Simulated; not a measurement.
# O6Ti2Hg2, a composed functional: a self-consistent calculation at fixed positions

Program: an electronic-structure code (development build), plane waves with its own PAW datasets. The cell matches entry 1528887 of the Crystallography Open Database, at 1.020 times its volume per atom.

## Input

Lengths are in Å, energies in eV and positions fractional. Keys for the starting density, mixing and convergence are left out.

```yaml
crystal:
  lattice:
    - [2.706965, 4.688599, 0.0]
    - [-2.706965, 4.688599, 0.0]
    - [-2.706965, 1.562863, 4.56488]
  atoms:
    - { symbol: O, position: [0.665, 0.085, 0.75] }
    - { symbol: O, position: [0.25, 0.915, 0.75] }
    - { symbol: O, position: [0.835, 0.5, 0.75] }
    - { symbol: O, position: [0.75, 0.085, 0.25] }
    - { symbol: O, position: [0.335, 0.915, 0.25] }
    - { symbol: O, position: [0.165, 0.5, 0.25] }
    - { symbol: Ti, position: [0.0, 0.0, 0.0] }
    - { symbol: Ti, position: [0.5, 0.0, 0.5] }
    - { symbol: Hg, position: [0.25, 0.5, 0.75] }
    - { symbol: Hg, position: [0.75, 0.5, 0.25] }
kpoints:
  mp_grid: { grid: [2, 3, 2], shift: [0, 0, 0] }
magnetization:
  spin_polarized: false
scf:
  occupations: { method: fermi_dirac, width: 0.013 }
hamiltonian:
  pseudopotentials: { kind: paw }
  xc: { exchange: pbe, correlation: pbe, exx: { coeff: 0.054 } }
total_charge: -1
basis:
  ecutwfc: 420
```

## Result

The hybrid ran on the mesh above. Its free energy and density were then corrected to a 4×5×4 mesh, by adding the change that a PBE run showed between the two meshes.

- Free energy: -36020.5419 eV per cell, -3602.0542 eV per atom (its zero depends on the PAW datasets)
- Valence electrons: 101
- k-points at the start of the run: 8
- Spin: not polarised

Electrons near each atom are the smooth valence density's integral over a sphere (radii in Å: O 0.95, Ti 1.40, Hg 1.40). The spheres may overlap, only waves up to 11 Å⁻¹ are summed, and the values aren't ionic charges.

| Atom | Electrons |
|---|---|
| O 1 | 5.72 |
| O 2 | 5.72 |
| O 3 | 5.72 |
| O 4 | 5.72 |
| O 5 | 5.72 |
| O 6 | 5.72 |
| Ti 7 | 11.80 |
| Ti 8 | 11.80 |
| Hg 9 | 18.60 |
| Hg 10 | 18.60 |

Long-wave Fourier components of the smooth valence density, as its integral over the cell times exp(-iG·r), in electrons:

| h k l | d, Å | Re | Im |
|---|---|---|---|
| 1 0 -1 | 3.869 | -5.30 | 0.00 |
| 1 1 1 | 3.869 | -5.31 | 0.00 |
| 0 1 0 | 3.869 | -5.30 | 0.00 |
| 0 1 2 | 2.765 | 30.5 | 0.00 |
| 1 1 -1 | 2.765 | 30.5 | 0.00 |
| 1 0 1 | 2.765 | 30.5 | 0.00 |
| 2 1 0 | 2.707 | 25.7 | 0.00 |
| 1 2 1 | 2.707 | 25.7 | 0.00 |
| 1 -1 -1 | 2.707 | 25.7 | 0.00 |
| 1 2 2 | 2.328 | -13.8 | 0.00 |
| 1 -1 -2 | 2.328 | 13.8 | 0.00 |
| 2 1 1 | 2.328 | 13.8 | 0.00 |
| 2 1 -1 | 2.328 | -13.8 | 0.00 |
| 1 2 0 | 2.328 | 13.8 | 0.00 |

This state isn't known to be the ground state.
